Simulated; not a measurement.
# Y2Ta2Ba4O12, r2SCAN: a self-consistent calculation at fixed positions

Program: an electronic-structure code (development build), plane waves with its own PAW datasets. The cell is a slab in vacuum. It was generated, and needn't be a real material.

## Input

Lengths are in Å, energies in eV and positions fractional. Keys for the starting density, mixing and convergence are left out.

```yaml
crystal:
  lattice:
    - [9.586271, 0.0, 0.0]
    - [1.655181, 5.545907, 0.0]
    - [0.0, 0.0, 13.508382]
  atoms:
    - { symbol: "Y", position: [0.406302, 0.2964, 0.171676] }
    - { symbol: "Y", position: [0.86172, 0.578545, 0.361446] }
    - { symbol: Ta, position: [0.674296, 0.607239, 0.077475] }
    - { symbol: Ta, position: [0.134057, 0.936346, 0.26199] }
    - { symbol: Ba, position: [0.315674, 0.782081, 0.0267] }
    - { symbol: Ba, position: [0.766449, 0.115771, 0.2067] }
    - { symbol: Ba, position: [0.045411, 0.441363, 0.120344] }
    - { symbol: Ba, position: [0.487046, 0.763456, 0.315382] }
    - { symbol: O, position: [0.547409, 0.938679, 0.122593] }
    - { symbol: O, position: [0.000633, 0.24701, 0.317376] }
    - { symbol: O, position: [0.535045, 0.47329, 0.120772] }
    - { symbol: O, position: [0.000764, 0.764748, 0.312152] }
    - { symbol: O, position: [0.807985, 0.295358, 0.031938] }
    - { symbol: O, position: [0.264054, 0.625339, 0.211507] }
    - { symbol: O, position: [0.803671, 0.778821, 0.029549] }
    - { symbol: O, position: [0.256015, 0.095274, 0.219334] }
    - { symbol: O, position: [0.038223, 0.957723, 0.120616] }
    - { symbol: O, position: [0.493662, 0.249142, 0.316326] }
    - { symbol: O, position: [0.31532, 0.298943, 0.020105] }
    - { symbol: O, position: [0.762599, 0.599179, 0.211957] }
kpoints:
  mp_grid: { grid: [2, 3, 1], shift: [0.0, 0.5, 0.0] }
magnetization:
  spin_polarized: false
scf:
  occupations: { method: gaussian, width: 0.0437 }
  lower_state_search: "off"
hamiltonian:
  pseudopotentials: { kind: paw }
  xc: r2scan
basis:
  ecutwfc: 500
```

## Result

- Free energy: -58307.8579 eV per cell, -2915.3929 eV per atom (its zero depends on the PAW datasets)
- Energy extrapolated to zero smearing: -58307.8536 eV per cell
- Valence electrons: 160
- k-points at the start of the run: 4
- Spin: not polarised

Electrons near each atom are the smooth valence density's integral over a sphere (radii in Å: Y 1.40, Ta 1.40, Ba 1.40, O 0.95). The spheres may overlap, only waves up to 11 Å⁻¹ are summed, and the values aren't ionic charges.

| Atom | Electrons |
|---|---|
| Y 1 | 9.68 |
| Y 2 | 9.14 |
| Ta 3 | 12.10 |
| Ta 4 | 12.04 |
| Ba 5 | 7.36 |
| Ba 6 | 7.42 |
| Ba 7 | 7.38 |
| Ba 8 | 7.36 |
| O 9 | 5.72 |
| O 10 | 5.74 |
| O 11 | 5.98 |
| O 12 | 5.79 |
| O 13 | 5.61 |
| O 14 | 5.80 |
| O 15 | 5.64 |
| O 16 | 5.90 |
| O 17 | 5.58 |
| O 18 | 5.60 |
| O 19 | 5.57 |
| O 20 | 5.75 |

Long-wave Fourier components of the smooth valence density, as the integral over the cell of the density times exp(-iG·r), in electrons:

| h k l | d, Å | Re | Im |
|---|---|---|---|
| 0 0 1 | 13.508 | 51.0 | -110 |
| 1 0 0 | 9.186 | -0.71 | 2.44 |
| 1 0 1 | 7.596 | -13.4 | -0.75 |
| 1 0 -1 | 7.596 | -9.29 | 4.24 |
| 0 0 2 | 6.754 | -25.8 | -32.8 |
| 0 1 0 | 5.546 | -7.90 | 7.44 |
| 1 1 0 | 5.494 | -0.82 | -12.1 |
| 1 0 2 | 5.442 | -6.26 | 26.2 |
| 1 0 -2 | 5.442 | -7.41 | -0.98 |
| 0 1 1 | 5.130 | -2.26 | 0.87 |
| 0 1 -1 | 5.130 | -9.64 | -0.71 |
| 1 1 1 | 5.089 | -4.90 | -5.47 |
| 1 1 -1 | 5.089 | 8.27 | -1.15 |
| 2 0 0 | 4.593 | -1.15 | 7.26 |

This state isn't known to be the ground state.
